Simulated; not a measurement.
# Cl8Li6Co, r2SCAN: a self-consistent calculation at fixed positions

Program: an electronic-structure code (development build), plane waves with its own PAW datasets. The cell is a slab in vacuum. It was generated, and needn't be a real material.

## Input

Lengths are in Å, energies in eV and positions fractional. Keys for the starting density, mixing and convergence are left out.

```yaml
crystal:
  lattice:
    - [7.298258, 0.0, 0.0]
    - [-3.352195, 6.46905, 0.0]
    - [0.0, 0.0, 14.190972]
  atoms:
    - { symbol: Cl, position: [0.911127, 0.16404, 0.16138] }
    - { symbol: Cl, position: [0.315219, 0.111023, 0.149578] }
    - { symbol: Cl, position: [0.584586, 0.509549, 0.355717] }
    - { symbol: Cl, position: [0.01124, 0.481299, 0.384758] }
    - { symbol: Cl, position: [0.545845, 0.985831, 0.35681] }
    - { symbol: Cl, position: [0.899114, 0.647075, 0.158912] }
    - { symbol: Cl, position: [0.355773, 0.640002, 0.130536] }
    - { symbol: Cl, position: [0.022864, 0.005071, 0.342528] }
    - { symbol: Li, position: [0.576788, 0.466223, 0.039374] }
    - { symbol: Li, position: [0.690377, 0.86788, 0.248174] }
    - { symbol: Li, position: [0.263992, 0.829766, 0.244959] }
    - { symbol: Li, position: [0.036227, 0.437856, 0.059758] }
    - { symbol: Li, position: [0.529029, 0.972602, 0.057702] }
    - { symbol: Li, position: [0.186137, 0.313123, 0.26848] }
    - { symbol: Co, position: [0.014289, 0.962473, 0.051614] }
kpoints:
  mp_grid: { grid: [3, 3, 1], shift: [0.0, 0.0, 0.0] }
magnetization:
  spin_polarized: false
scf:
  occupations: { method: fermi_dirac }
  lower_state_search: "off"
hamiltonian:
  pseudopotentials: { kind: paw }
  xc: r2scan
basis:
  ecutwfc: 500
```

## Result

- Free energy: -15043.6842 eV per cell, -1002.9123 eV per atom (its zero depends on the PAW datasets)
- Energy extrapolated to zero smearing: -15043.4186 eV per cell
- Valence electrons: 91
- k-points at the start of the run: 5
- Spin: not polarised

Electrons near each atom are the smooth valence density's integral over a sphere (radii in Å: Cl 1.28, Li 1.40, Co 1.39). The spheres may overlap, only waves up to 11 Å⁻¹ are summed, and the values aren't ionic charges.

| Atom | Electrons |
|---|---|
| Cl 1 | 6.25 |
| Cl 2 | 6.24 |
| Cl 3 | 6.01 |
| Cl 4 | 6.00 |
| Cl 5 | 6.13 |
| Cl 6 | 6.17 |
| Cl 7 | 6.27 |
| Cl 8 | 6.17 |
| Li 9 | 2.23 |
| Li 10 | 2.80 |
| Li 11 | 2.71 |
| Li 12 | 2.69 |
| Li 13 | 2.44 |
| Li 14 | 2.74 |
| Co 15 | 16.06 |

Long-wave Fourier components of the smooth valence density, as its integral over the cell times exp(-iG·r), in electrons:

| h k l | d, Å | Re | Im |
|---|---|---|---|
| 0 0 1 | 14.191 | 21.6 | -59.8 |
| 0 0 2 | 7.096 | -1.35 | -13.2 |
| 1 0 0 | 6.480 | 18.4 | -2.81 |
| 0 1 0 | 6.469 | 15.4 | 4.87 |
| 1 -1 0 | 6.231 | 13.1 | -1.27 |
| 1 0 1 | 5.894 | 11.0 | -13.3 |
| 1 0 -1 | 5.894 | 15.0 | 3.16 |
| 0 1 1 | 5.886 | 15.8 | -3.91 |
| 0 1 -1 | 5.886 | 10.8 | 11.4 |
| 1 -1 1 | 5.705 | 14.0 | -9.17 |
| 1 -1 -1 | 5.705 | 11.7 | 1.35 |
| 1 0 2 | 4.785 | 1.69 | -9.53 |
| 1 0 -2 | 4.785 | 14.8 | 10.1 |
| 0 1 2 | 4.780 | 7.20 | -6.82 |

This state isn't known to be the ground state.
